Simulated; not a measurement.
# Tm2Pb6, a composed functional: a self-consistent calculation at fixed positions

Program: an electronic-structure code (development build), plane waves with its own PAW datasets. The cell is strained, with displaced atoms. It was generated, and needn't be a real material.

## Input

Lengths are in Å, energies in eV and positions fractional. Keys for the starting density, mixing and convergence are left out.

```yaml
crystal:
  lattice:
    - [4.550368, -0.112878, -4.626754]
    - [0.01451, 4.815462, 0.127388]
    - [4.814265, 0.141898, 4.890651]
  atoms:
    - { symbol: Tm, position: [0.972156, 0.036156, 0.00827] }
    - { symbol: Tm, position: [0.527792, 0.033417, 0.562255] }
    - { symbol: Pb, position: [0.255457, 0.4771, 0.708826] }
    - { symbol: Pb, position: [0.807509, 0.548223, 0.222475] }
    - { symbol: Pb, position: [0.966958, 0.073517, 0.478108] }
    - { symbol: Pb, position: [0.412423, 0.032564, 0.027277] }
    - { symbol: Pb, position: [0.262353, 0.532408, 0.190451] }
    - { symbol: Pb, position: [0.702265, 0.543182, 0.735219] }
kpoints:
  mp_grid: { grid: [3, 4, 3], shift: [0.0, 0.0, 0.5] }
magnetization:
  spin_polarized: false
scf:
  occupations: { method: fermi_dirac }
  lower_state_search: "off"
hamiltonian:
  pseudopotentials: { kind: paw }
  xc:
    exchange: { pbe: { weight: 1.0, kappa: 0.983, mu: 0.2353 } }
    correlation: lyp
basis:
  ecutwfc: 420
```

## Result

- Free energy: -97393.6984 eV per cell, -12174.2123 eV per atom (its zero depends on the PAW datasets)
- Energy extrapolated to zero smearing: -97393.3638 eV per cell
- Valence electrons: 130
- k-points at the start of the run: 19
- Spin: not polarised

Electrons near each atom are the smooth valence density's integral over a sphere (radii in Å: Tm 1.40, Pb 1.40). The spheres may overlap, only waves up to 11 Å⁻¹ are summed, and the values aren't ionic charges.

| Atom | Electrons |
|---|---|
| Tm 1 | 21.02 |
| Tm 2 | 21.04 |
| Pb 3 | 12.19 |
| Pb 4 | 12.20 |
| Pb 5 | 12.17 |
| Pb 6 | 12.26 |
| Pb 7 | 12.22 |
| Pb 8 | 12.21 |

Long-wave Fourier components of the smooth valence density, as its integral over the cell times exp(-iG·r), in electrons:

| h k l | d, Å | Re | Im |
|---|---|---|---|
| 0 0 1 | 6.857 | 3.80 | 3.77 |
| 1 0 0 | 6.486 | 0.88 | 2.21 |
| 0 1 0 | 4.810 | 16.2 | -8.64 |
| 1 0 -1 | 4.748 | 19.7 | 6.76 |
| 1 0 1 | 4.677 | 16.3 | -22.2 |
| 0 1 1 | 4.016 | 4.04 | 5.51 |
| 1 -1 0 | 3.927 | 4.18 | 7.09 |
| 0 1 -1 | 3.864 | -3.32 | 0.49 |
| 1 1 0 | 3.803 | -2.36 | 1.87 |
| 1 -1 -1 | 3.472 | 18.4 | -4.14 |
| 0 0 2 | 3.429 | 15.0 | -28.9 |
| 1 1 1 | 3.360 | 13.4 | -11.4 |
| 1 -1 1 | 3.347 | 15.9 | -3.35 |
| 1 1 -1 | 3.293 | 17.3 | -2.57 |

This state isn't known to be the ground state.
